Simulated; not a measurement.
# Mn2As2S4Cl2, PBE: a self-consistent calculation at fixed positions

Program: an electronic-structure code (development build), plane waves with its own PAW datasets. The cell is a known structure type with other elements put in, then strained and with its atoms displaced. It was generated, and needn't be a real material.

## Input

Lengths are in Å, energies in eV and positions fractional. Keys for the starting density, mixing and convergence are left out.

```yaml
crystal:
  lattice:
    - [0.106125, 3.817571, 0.106138]
    - [6.033008, -1.734216, -0.020567]
    - [0.111547, -0.25953, -8.813936]
  atoms:
    - { symbol: Mn, position: [0.020354, 0.992817, 0.509488] }
    - { symbol: As, position: [0.288972, 0.576384, 0.811781] }
    - { symbol: As, position: [0.724606, 0.425363, 0.180371] }
    - { symbol: S, position: [0.923472, 0.818742, 0.74957] }
    - { symbol: S, position: [0.057303, 0.135424, 0.241898] }
    - { symbol: Cl, position: [0.367063, 0.739401, 0.426924] }
    - { symbol: Cl, position: [0.615658, 0.243694, 0.576301] }
    - { symbol: S, position: [0.381791, 0.737036, 0.050191] }
    - { symbol: S, position: [0.635977, 0.277831, 0.957303] }
    - { symbol: Mn, position: [0.972714, 0.99365, 0.9994] }
kpoints:
  mp_grid: { grid: [5, 3, 2], shift: [0.5, 0.0, 0.5] }
magnetization:
  spin_polarized: false
scf:
  occupations: { method: fermi_dirac }
  lower_state_search: "off"
hamiltonian:
  pseudopotentials: { kind: paw }
  xc: pbe
basis:
  ecutwfc: 420
```

## Result

- Free energy: -23278.2175 eV per cell, -2327.8217 eV per atom (its zero depends on the PAW datasets)
- Energy extrapolated to zero smearing: -23277.9862 eV per cell
- Valence electrons: 98
- k-points at the start of the run: 15
- Spin: not polarised

Electrons near each atom are the smooth valence density's integral over a sphere (radii in Å: Mn 1.40, As 1.40, S 1.32, Cl 1.28). The spheres may overlap, only waves up to 11 Å⁻¹ are summed, and the values aren't ionic charges.

| Atom | Electrons |
|---|---|
| Mn 1 | 14.20 |
| As 2 | 13.86 |
| As 3 | 13.89 |
| S 4 | 5.35 |
| S 5 | 5.25 |
| Cl 6 | 6.15 |
| Cl 7 | 6.16 |
| S 8 | 5.29 |
| S 9 | 5.40 |
| Mn 10 | 14.42 |

Long-wave Fourier components of the smooth valence density, as its integral over the cell times exp(-iG·r), in electrons:

| h k l | d, Å | Re | Im |
|---|---|---|---|
| 0 0 1 | 8.804 | 10.4 | 1.03 |
| 0 1 0 | 6.079 | 7.21 | 2.06 |
| 0 1 1 | 5.025 | -20.1 | -0.76 |
| 0 1 -1 | 4.980 | 0.74 | -0.27 |
| 0 0 2 | 4.402 | 13.0 | -3.07 |
| 1 0 0 | 3.695 | 13.5 | 1.02 |
| 0 1 2 | 3.582 | 20.7 | -1.31 |
| 1 -1 0 | 3.576 | 12.1 | -0.70 |
| 0 1 -2 | 3.549 | 42.2 | 1.37 |
| 1 0 -1 | 3.473 | -13.4 | 4.80 |
| 1 -1 -1 | 3.381 | 10.6 | 1.98 |
| 1 0 1 | 3.345 | 12.3 | 4.05 |
| 1 -1 1 | 3.250 | -11.9 | 4.09 |
| 0 2 0 | 3.039 | 18.3 | 0.81 |

This state isn't known to be the ground state.
